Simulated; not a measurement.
# Sr2Cr2S4, LDA with spin-orbit coupling: a self-consistent calculation at fixed positions

Program: an electronic-structure code (development build), plane waves with its own PAW datasets. The cell is a known structure type with other elements put in, at an estimated volume. It was generated, and needn't be a real material.

## Input

Lengths are in Å, energies in eV and positions fractional. Keys for the starting density, mixing and convergence are left out.

```yaml
crystal:
  lattice:
    - [4.123101, 0.0, 0.0]
    - [0.0, 4.639674, 0.0]
    - [0.0, 0.0, 9.138156]
  atoms:
    - { symbol: Sr, position: [0.25, 0.75, 0.32245] }
    - { symbol: Sr, position: [0.75, 0.25, 0.67755] }
    - { symbol: Cr, position: [0.75, 0.25, 0.0906], spin: 3, spin_axis: [1.0, 0.0, 0.0] }
    - { symbol: Cr, position: [0.25, 0.75, 0.9094], spin: 3, spin_axis: [-0.5, 0.86602, 0.0] }
    - { symbol: S, position: [0.75, 0.75, 0.0557] }
    - { symbol: S, position: [0.25, 0.25, 0.9443] }
    - { symbol: S, position: [0.75, 0.25, 0.3473] }
    - { symbol: S, position: [0.25, 0.75, 0.6527] }
kpoints:
  mp_grid: { grid: [5, 4, 2], shift: [0.0, 0.0, 0.0] }
magnetization:
  noncollinear: true
  spin_orbit: true
scf:
  occupations: { method: methfessel_paxton, width: 0.1804 }
hamiltonian:
  pseudopotentials: { kind: paw_fr }
  xc: lda
basis:
  ecutwfc: 420
```

## Result

- Free energy: -17023.9092 eV per cell, -2127.9887 eV per atom (its zero depends on the PAW datasets)
- Energy extrapolated to zero smearing: -17023.9068 eV per cell
- Valence electrons: 72
- k-points at the start of the run: 40
- Spin: spinor wavefunctions
- Total spin moment of the cell: about (0.1, 0.0, 0.0) μB

Electrons near each atom are the smooth valence density's integral over a sphere (radii in Å: Sr 1.40, Cr 1.40, S 1.32). The spheres may overlap, only waves up to 11 Å⁻¹ are summed, and the values aren't ionic charges. The spin moments are the program's own, under a smooth weight round each atom that overlaps its neighbours', so an atom can show some of a neighbour's spin and they needn't add up to the total.

| Atom | Electrons | Spin moment (x, y, z), μB |
|---|---|---|
| Sr 1 | 8.00 | 0.00, 0.00, 0.00 |
| Sr 2 | 8.00 | 0.00, 0.00, 0.00 |
| Cr 3 | 13.47 | 0.41, -2.85, 0.00 |
| Cr 4 | 13.47 | -0.36, 2.85, 0.00 |
| S 5 | 5.53 | 0.01, -0.02, 0.00 |
| S 6 | 5.53 | 0.00, 0.02, 0.00 |
| S 7 | 5.35 | 0.01, -0.05, 0.00 |
| S 8 | 5.35 | -0.01, 0.05, 0.00 |

Long-wave Fourier components of the smooth valence density, as its integral over the cell times exp(-iG·r), in electrons:

| h k l | d, Å | Re | Im |
|---|---|---|---|
| 0 0 1 | 9.138 | 18.5 | 0.00 |
| 0 0 2 | 4.569 | 4.94 | 0.00 |
| 0 1 1 | 4.137 | -4.59 | 0.00 |
| 0 1 -1 | 4.137 | 4.59 | 0.00 |
| 1 0 1 | 3.758 | 9.52 | 0.00 |
| 1 0 -1 | 3.758 | -9.52 | 0.00 |
| 0 1 2 | 3.256 | -16.3 | 0.00 |
| 0 1 -2 | 3.256 | 16.3 | 0.00 |
| 1 1 0 | 3.082 | 28.6 | 0.00 |
| 1 -1 0 | 3.082 | -28.6 | 0.00 |
| 1 0 2 | 3.061 | 23.1 | 0.00 |
| 1 0 -2 | 3.061 | -23.1 | 0.00 |
| 0 0 3 | 3.046 | 14.6 | 0.00 |
| 1 1 1 | 2.920 | 3.96 | 0.00 |

This state isn't known to be the ground state.
